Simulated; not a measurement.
# Tb2S4Rb2, r2SCAN: a self-consistent calculation at fixed positions

Program: an electronic-structure code (development build), plane waves with its own PAW datasets. The cell is strained, with displaced atoms. It was generated, and needn't be a real material.

## Input

Lengths are in Å, energies in eV and positions fractional. Keys for the starting density, mixing and convergence are left out.

```yaml
crystal:
  lattice:
    - [6.075967, 3.560151, 0.016919]
    - [-1.984335, 3.489159, -0.001079]
    - [2.042139, 1.194094, 7.501885]
  atoms:
    - { symbol: Tb, position: [0.992024, 0.495409, 0.511301] }
    - { symbol: Tb, position: [0.504212, 0.013002, 0.497048] }
    - { symbol: S, position: [0.262269, 0.479381, 0.69755] }
    - { symbol: S, position: [0.786976, 0.005321, 0.692778] }
    - { symbol: S, position: [0.240476, 0.99213, 0.305538] }
    - { symbol: S, position: [0.717484, 0.494208, 0.318237] }
    - { symbol: Rb, position: [0.006477, 0.000296, 0.998473] }
    - { symbol: Rb, position: [0.511288, 0.48657, 0.997794] }
kpoints:
  mp_grid: { grid: [3, 5, 3], shift: [0.5, 0.5, 0.5] }
magnetization:
  spin_polarized: true
scf:
  occupations: { method: cold, width: 0.0371 }
hamiltonian:
  pseudopotentials: { kind: paw }
  xc: r2scan
basis:
  ecutwfc: 500
```

## Result

- Free energy: -30109.9781 eV per cell, -3763.7473 eV per atom (its zero depends on the PAW datasets)
- Energy extrapolated to zero smearing: -30109.9781 eV per cell
- Valence electrons: 80
- k-points at the start of the run: 23
- Spin: collinear
- Total spin moment of the cell: about 0.0 μB

Electrons near each atom are the smooth valence density's integral over a sphere (radii in Å: Tb 1.40, S 1.32, Rb 1.40). The spheres may overlap, only waves up to 11 Å⁻¹ are summed, and the values aren't ionic charges. The spin moments are the program's own, from other spheres that don't overlap.

| Atom | Electrons | Spin moment, μB |
|---|---|---|
| Tb 1 | 16.71 | -5.92 |
| Tb 2 | 16.71 | 5.92 |
| S 3 | 5.43 | 0.00 |
| S 4 | 5.48 | 0.00 |
| S 5 | 5.41 | 0.00 |
| S 6 | 5.48 | 0.00 |
| Rb 7 | 7.49 | 0.00 |
| Rb 8 | 7.49 | 0.00 |

Long-wave Fourier components of the smooth valence density, as its integral over the cell times exp(-iG·r), in electrons:

| h k l | d, Å | Re | Im |
|---|---|---|---|
| 0 0 1 | 7.496 | -26.5 | 1.24 |
| 1 0 0 | 6.710 | 0.05 | 1.21 |
| 1 0 1 | 5.981 | -0.03 | 1.35 |
| 1 0 -1 | 4.383 | 0.21 | -3.73 |
| 0 1 0 | 4.014 | 0.01 | -2.63 |
| 1 0 2 | 3.799 | -0.41 | -1.41 |
| 0 0 2 | 3.748 | 26.0 | -0.67 |
| 0 1 -1 | 3.539 | -0.43 | 2.48 |
| 0 1 1 | 3.538 | 0.78 | -0.11 |
| 2 0 1 | 3.481 | -14.5 | -0.95 |
| 1 1 0 | 3.464 | -13.4 | 0.23 |
| 1 -1 0 | 3.426 | -13.5 | -2.00 |
| 2 0 0 | 3.355 | 22.0 | -0.19 |
| 1 1 1 | 3.349 | 21.8 | -1.18 |

This state isn't known to be the ground state. An open f shell has many self-consistent states, and a run often ends in a higher one.
